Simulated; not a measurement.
# Tl3Y3Pb3, PBE: a self-consistent calculation at fixed positions

Program: an electronic-structure code (development build), plane waves with its own PAW datasets. The cell is a known structure type with other elements put in, at an estimated volume. It was generated, and needn't be a real material.

## Input

Lengths are in Å, energies in eV and positions fractional. Keys for the starting density, mixing and convergence are left out.

```yaml
crystal:
  lattice:
    - [4.057755, 7.028237, 0.0]
    - [-4.057755, 7.028237, 0.0]
    - [0.0, 0.0, 4.972575]
  atoms:
    - { symbol: Tl, position: [0.3333, 0.3334, 0.5] }
    - { symbol: Tl, position: [0.6667, 0.6666, 0.5] }
    - { symbol: "Y", position: [0.5712, 0.4288, 0.0] }
    - { symbol: "Y", position: [0.4288, 0.0, 0.0] }
    - { symbol: "Y", position: [0.0, 0.5712, 0.0] }
    - { symbol: Tl, position: [0.0, 0.0, 0.0] }
    - { symbol: Pb, position: [0.2442, 0.7558, 0.5] }
    - { symbol: Pb, position: [0.7558, 0.0, 0.5] }
    - { symbol: Pb, position: [0.0, 0.2442, 0.5] }
kpoints:
  mp_grid: { grid: [3, 3, 4], shift: [0.0, 0.0, 0.0] }
magnetization:
  spin_polarized: false
scf:
  occupations: { method: fermi_dirac }
  lower_state_search: "off"
hamiltonian:
  pseudopotentials: { kind: paw }
  xc: pbe
basis:
  ecutwfc: 420
```

## Result

- Free energy: -81598.8942 eV per cell, -9066.5438 eV per atom (its zero depends on the PAW datasets)
- Energy extrapolated to zero smearing: -81598.7720 eV per cell
- Valence electrons: 114
- k-points at the start of the run: 12
- Spin: not polarised

Electrons near each atom are the smooth valence density's integral over a sphere (radii in Å: Tl 1.40, Y 1.40, Pb 1.40). The spheres may overlap, only waves up to 11 Å⁻¹ are summed, and the values aren't ionic charges.

| Atom | Electrons |
|---|---|
| Tl 1 | 11.36 |
| Tl 2 | 11.36 |
| Y 3 | 8.67 |
| Y 4 | 8.67 |
| Y 5 | 8.67 |
| Tl 6 | 11.35 |
| Pb 7 | 12.03 |
| Pb 8 | 12.03 |
| Pb 9 | 12.03 |

Long-wave Fourier components of the smooth valence density, as its integral over the cell times exp(-iG·r), in electrons:

| h k l | d, Å | Re | Im |
|---|---|---|---|
| 0 1 0 | 7.028 | 5.68 | 0.00 |
| 1 0 0 | 7.028 | 5.69 | 0.00 |
| 1 1 0 | 7.028 | 5.69 | 0.00 |
| 0 0 1 | 4.973 | -19.0 | 0.00 |
| 0 1 1 | 4.059 | 2.09 | 0.00 |
| 0 1 -1 | 4.059 | 2.09 | 0.00 |
| 1 0 1 | 4.059 | 2.08 | 0.00 |
| 1 0 -1 | 4.059 | 2.08 | 0.00 |
| 1 1 1 | 4.059 | 2.08 | 0.00 |
| 1 1 -1 | 4.059 | 2.08 | 0.00 |
| 1 2 0 | 4.058 | 10.1 | 7.38 |
| 1 -1 0 | 4.058 | 10.1 | 7.38 |
| 2 1 0 | 4.058 | 10.1 | -7.38 |
| 0 2 0 | 3.514 | 4.95 | 0.00 |

This state isn't known to be the ground state.
